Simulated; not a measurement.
# Ta6Tl2, r2SCAN: a self-consistent calculation at fixed positions

Program: an electronic-structure code (development build), plane waves with its own PAW datasets. The cell is a known structure type with other elements put in, at an estimated volume. It was generated, and needn't be a real material.

## Input

Lengths are in Å, energies in eV and positions fractional. Keys for the starting density, mixing and convergence are left out.

```yaml
crystal:
  lattice:
    - [5.401459, 0.0, 0.0]
    - [0.0, 5.401459, 0.0]
    - [0.0, 0.0, 5.401459]
  atoms:
    - { symbol: Ta, position: [0.25, 0.0, 0.5] }
    - { symbol: Ta, position: [0.5, 0.75, 0.0] }
    - { symbol: Ta, position: [0.75, 0.0, 0.5] }
    - { symbol: Ta, position: [0.5, 0.25, 0.0] }
    - { symbol: Ta, position: [0.0, 0.5, 0.75] }
    - { symbol: Ta, position: [0.0, 0.5, 0.25] }
    - { symbol: Tl, position: [0.0, 0.0, 0.0] }
    - { symbol: Tl, position: [0.5, 0.5, 0.5] }
kpoints:
  mp_grid: { grid: [4, 4, 4], shift: [0.5, 0.5, 0.5] }
magnetization:
  spin_polarized: false
scf:
  occupations: { method: gaussian, width: 0.1079 }
  lower_state_search: "off"
hamiltonian:
  pseudopotentials: { kind: paw }
  xc: r2scan
basis:
  ecutwfc: 500
```

## Result

- Free energy: -82580.4976 eV per cell, -10322.5622 eV per atom (its zero depends on the PAW datasets)
- Energy extrapolated to zero smearing: -82580.4490 eV per cell
- Valence electrons: 104
- k-points at the start of the run: 4
- Spin: not polarised

Electrons near each atom are the smooth valence density's integral over a sphere (radii in Å: Ta 1.40, Tl 1.40). The spheres may overlap, only waves up to 11 Å⁻¹ are summed, and the values aren't ionic charges.

| Atom | Electrons |
|---|---|
| Ta 1 | 11.14 |
| Ta 2 | 11.14 |
| Ta 3 | 11.14 |
| Ta 4 | 11.14 |
| Ta 5 | 11.14 |
| Ta 6 | 11.14 |
| Tl 7 | 11.64 |
| Tl 8 | 11.64 |

Long-wave Fourier components of the smooth valence density, as its integral over the cell times exp(-iG·r), in electrons:

| h k l | d, Å | Re | Im |
|---|---|---|---|
| 0 1 1 | 3.819 | 0.50 | 0.00 |
| 0 1 -1 | 3.819 | 0.50 | 0.00 |
| 1 0 1 | 3.819 | 0.50 | 0.00 |
| 1 0 -1 | 3.819 | 0.50 | 0.00 |
| 1 1 0 | 3.819 | 0.50 | 0.00 |
| 1 -1 0 | 3.819 | 0.50 | 0.00 |
| 0 0 2 | 2.701 | 23.9 | 0.00 |
| 0 2 0 | 2.701 | 23.9 | 0.00 |
| 2 0 0 | 2.701 | 23.9 | 0.00 |
| 0 1 2 | 2.416 | 19.1 | 0.00 |
| 0 1 -2 | 2.416 | 19.1 | 0.00 |
| 0 2 1 | 2.416 | -19.1 | 0.00 |
| 0 2 -1 | 2.416 | -19.1 | 0.00 |
| 1 0 2 | 2.416 | -19.1 | 0.00 |

This state isn't known to be the ground state.
